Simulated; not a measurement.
# MgCNi3, PBE: a self-consistent calculation at fixed positions

Program: an electronic-structure code (development build), plane waves with its own PAW datasets. The cell is disordered. It was generated, and needn't be a real material.

## Input

Lengths are in Å, energies in eV and positions fractional. Keys for the starting density, mixing and convergence are left out.

```yaml
crystal:
  lattice:
    - [3.55094, -0.090589, -0.643516]
    - [-0.232813, 4.389891, 0.045607]
    - [0.72376, 0.213475, 3.736739]
  atoms:
    - { symbol: Mg, position: [0.125867, 0.63109, 0.846159] }
    - { symbol: C, position: [0.470896, 0.954959, 0.097625] }
    - { symbol: Ni, position: [0.665112, 0.936679, 0.591098] }
    - { symbol: Ni, position: [0.985619, 0.126001, 0.078285] }
    - { symbol: Ni, position: [0.46044, 0.403811, 0.37391] }
kpoints:
  mp_grid: { grid: [5, 4, 5], shift: [0.0, 0.0, 0.5] }
magnetization:
  spin_polarized: false
scf:
  occupations: { method: fermi_dirac }
  lower_state_search: "off"
hamiltonian:
  pseudopotentials: { kind: paw }
  xc: pbe
basis:
  ecutwfc: 420
```

## Result

- Free energy: -19691.3252 eV per cell, -3938.2650 eV per atom (its zero depends on the PAW datasets)
- Energy extrapolated to zero smearing: -19691.2631 eV per cell
- Valence electrons: 68
- k-points at the start of the run: 51
- Spin: not polarised

Electrons near each atom are the smooth valence density's integral over a sphere (radii in Å: Mg 1.40, C 1.06, Ni 1.38). The spheres may overlap, only waves up to 11 Å⁻¹ are summed, and the values aren't ionic charges.

| Atom | Electrons |
|---|---|
| Mg 1 | 9.55 |
| C 2 | 3.75 |
| Ni 3 | 18.06 |
| Ni 4 | 18.20 |
| Ni 5 | 17.60 |

Long-wave Fourier components of the smooth valence density, as its integral over the cell times exp(-iG·r), in electrons:

| h k l | d, Å | Re | Im |
|---|---|---|---|
| 0 1 0 | 4.375 | 9.87 | -7.01 |
| 0 0 1 | 3.806 | -3.13 | -4.77 |
| 1 0 0 | 3.598 | -4.37 | 4.35 |
| 0 1 1 | 2.956 | -12.0 | 1.02 |
| 1 -1 0 | 2.895 | 10.1 | 18.9 |
| 0 1 -1 | 2.794 | 20.8 | -8.81 |
| 1 1 0 | 2.676 | 6.47 | 14.8 |
| 1 0 1 | 2.635 | 22.4 | -4.75 |
| 1 0 -1 | 2.595 | 30.0 | -13.1 |
| 1 -1 -1 | 2.333 | -0.01 | 17.5 |
| 1 -1 1 | 2.276 | -9.21 | -15.2 |
| 1 1 1 | 2.238 | 2.78 | -28.7 |
| 0 2 0 | 2.188 | 12.4 | 2.14 |
| 1 1 -1 | 2.143 | 15.2 | -1.72 |

This state isn't known to be the ground state.
